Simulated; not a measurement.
# O8Cr2BaP2, BLYP: a self-consistent calculation at fixed positions

Program: an electronic-structure code (development build), plane waves with its own PAW datasets. The cell is a known structure type with other elements put in, at an estimated volume. It was generated, and needn't be a real material.

## Input

Lengths are in Å, energies in eV and positions fractional. Keys for the starting density, mixing and convergence are left out.

```yaml
crystal:
  lattice:
    - [2.44589498, 4.23641287, 0.0]
    - [-2.44589498, 4.23641287, 0.0]
    - [0.0, -2.82427457, 7.90601876]
  atoms:
    - { symbol: O, position: [0.56087, 0.24037, 0.65541] }
    - { symbol: O, position: [0.85417, 0.56087, 0.65541] }
    - { symbol: O, position: [0.24037, 0.85417, 0.65541] }
    - { symbol: O, position: [0.43913, 0.75963, 0.34459] }
    - { symbol: O, position: [0.14583, 0.43913, 0.34459] }
    - { symbol: O, position: [0.75963, 0.14583, 0.34459] }
    - { symbol: Cr, position: [0.16894, 0.16894, 0.50682] }
    - { symbol: Cr, position: [0.83106, 0.83106, 0.49318] }
    - { symbol: Ba, position: [0.0, 0.0, 0.0] }
    - { symbol: P, position: [0.57333, 0.57343, 0.72009] }
    - { symbol: P, position: [0.42667, 0.42657, 0.27991] }
    - { symbol: O, position: [0.63793, 0.63803, 0.91389] }
    - { symbol: O, position: [0.36207, 0.36197, 0.08611] }
kpoints:
  mp_grid: { grid: [4, 4, 3], shift: [0.5, 0.5, 0.5] }
magnetization:
  spin_polarized: false
scf:
  occupations: { method: fermi_dirac }
  lower_state_search: "off"
hamiltonian:
  pseudopotentials: { kind: paw }
  xc: blyp
basis:
  ecutwfc: 420
```

## Result

- Free energy: -18819.5648 eV per cell, -1447.6588 eV per atom (its zero depends on the PAW datasets)
- Energy extrapolated to zero smearing: -18819.4190 eV per cell
- Valence electrons: 96
- k-points at the start of the run: 24
- Spin: not polarised

Electrons near each atom are the smooth valence density's integral over a sphere (radii in Å: O 0.95, Cr 1.40, Ba 1.40, P 1.39). The spheres may overlap, only waves up to 11 Å⁻¹ are summed, and the values aren't ionic charges.

| Atom | Electrons |
|---|---|
| O 1 | 5.89 |
| O 2 | 5.89 |
| O 3 | 5.89 |
| O 4 | 5.89 |
| O 5 | 5.89 |
| O 6 | 5.89 |
| Cr 7 | 13.59 |
| Cr 8 | 13.59 |
| Ba 9 | 7.29 |
| P 10 | 9.11 |
| P 11 | 9.11 |
| O 12 | 5.88 |
| O 13 | 5.88 |

Long-wave Fourier components of the smooth valence density, as its integral over the cell times exp(-iG·r), in electrons:

| h k l | d, Å | Re | Im |
|---|---|---|---|
| 0 0 1 | 7.906 | -28.7 | 0.00 |
| 1 0 0 | 4.170 | 2.02 | 0.00 |
| 0 1 0 | 4.170 | 2.03 | 0.00 |
| 1 1 -1 | 4.170 | 2.02 | 0.00 |
| 1 0 -1 | 3.990 | -2.11 | 0.00 |
| 0 1 -1 | 3.990 | -2.10 | 0.00 |
| 1 1 0 | 3.990 | -2.11 | 0.00 |
| 0 0 2 | 3.953 | 15.6 | 0.00 |
| 1 0 1 | 3.447 | -15.2 | 0.00 |
| 0 1 1 | 3.447 | -15.2 | 0.00 |
| 1 1 -2 | 3.447 | -15.2 | 0.00 |
| 1 0 -2 | 3.160 | 19.8 | 0.00 |
| 0 1 -2 | 3.160 | 19.8 | 0.00 |
| 1 1 1 | 3.160 | 19.8 | 0.00 |

This state isn't known to be the ground state.
